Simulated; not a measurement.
# Zn2C2O6, PBE: a self-consistent calculation at fixed positions

Program: an electronic-structure code (development build), plane waves with its own PAW datasets. The cell is disordered. It was generated, and needn't be a real material.

## Input

Lengths are in Å, energies in eV and positions fractional. Keys for the starting density, mixing and convergence are left out.

```yaml
crystal:
  lattice:
    - [4.874581, -0.229601, -0.270775]
    - [-0.445981, 3.6653, 0.465871]
    - [0.271374, 0.029384, 5.385387]
  atoms:
    - { symbol: Zn, position: [0.864005, 0.84043, 0.515249] }
    - { symbol: Zn, position: [0.582988, 0.247691, 0.792287] }
    - { symbol: C, position: [0.615571, 0.714921, 0.062167] }
    - { symbol: C, position: [0.250609, 0.878766, 0.148515] }
    - { symbol: O, position: [0.133931, 0.39259, 0.546502] }
    - { symbol: O, position: [0.054481, 0.126525, 0.871803] }
    - { symbol: O, position: [0.308891, 0.692403, 0.776616] }
    - { symbol: O, position: [0.968337, 0.593089, 0.950706] }
    - { symbol: O, position: [0.480242, 0.455709, 0.386537] }
    - { symbol: O, position: [0.768543, 0.292349, 0.220645] }
kpoints:
  mp_grid: { grid: [4, 5, 4], shift: [0.0, 0.0, 0.0] }
magnetization:
  spin_polarized: false
scf:
  occupations: { method: fermi_dirac }
  lower_state_search: "off"
hamiltonian:
  pseudopotentials: { kind: paw }
  xc: pbe
basis:
  ecutwfc: 420
```

## Result

- Free energy: -10513.3098 eV per cell, -1051.3310 eV per atom (its zero depends on the PAW datasets)
- Energy extrapolated to zero smearing: -10513.2314 eV per cell
- Valence electrons: 68
- k-points at the start of the run: 42
- Spin: not polarised

Electrons near each atom are the smooth valence density's integral over a sphere (radii in Å: Zn 1.40, C 1.06, O 0.95). The spheres may overlap, only waves up to 11 Å⁻¹ are summed, and the values aren't ionic charges.

| Atom | Electrons |
|---|---|
| Zn 1 | 11.01 |
| Zn 2 | 11.14 |
| C 3 | 3.21 |
| C 4 | 3.03 |
| O 5 | 5.36 |
| O 6 | 5.38 |
| O 7 | 5.39 |
| O 8 | 5.36 |
| O 9 | 5.36 |
| O 10 | 5.38 |

Long-wave Fourier components of the smooth valence density, as the integral over the cell of the density times exp(-iG·r), in electrons:

| h k l | d, Å | Re | Im |
|---|---|---|---|
| 0 0 1 | 5.350 | -1.25 | 10.7 |
| 1 0 0 | 4.813 | 2.63 | 6.63 |
| 0 1 0 | 3.637 | -5.41 | -2.46 |
| 1 0 1 | 3.608 | 2.11 | -1.75 |
| 1 0 -1 | 3.549 | -6.02 | -1.78 |
| 0 1 1 | 3.200 | 3.57 | -0.95 |
| 1 -1 0 | 3.179 | 1.67 | -3.96 |
| 1 -1 -1 | 2.860 | -13.5 | -2.34 |
| 0 1 -1 | 2.846 | -1.99 | -4.88 |
| 1 1 0 | 2.686 | 7.29 | 9.95 |
| 0 0 2 | 2.675 | 1.16 | 7.41 |
| 1 -1 1 | 2.622 | -11.2 | -7.11 |
| 1 1 1 | 2.505 | -4.02 | -10.5 |
| 2 0 0 | 2.407 | 4.40 | -0.83 |

This state isn't known to be the ground state.
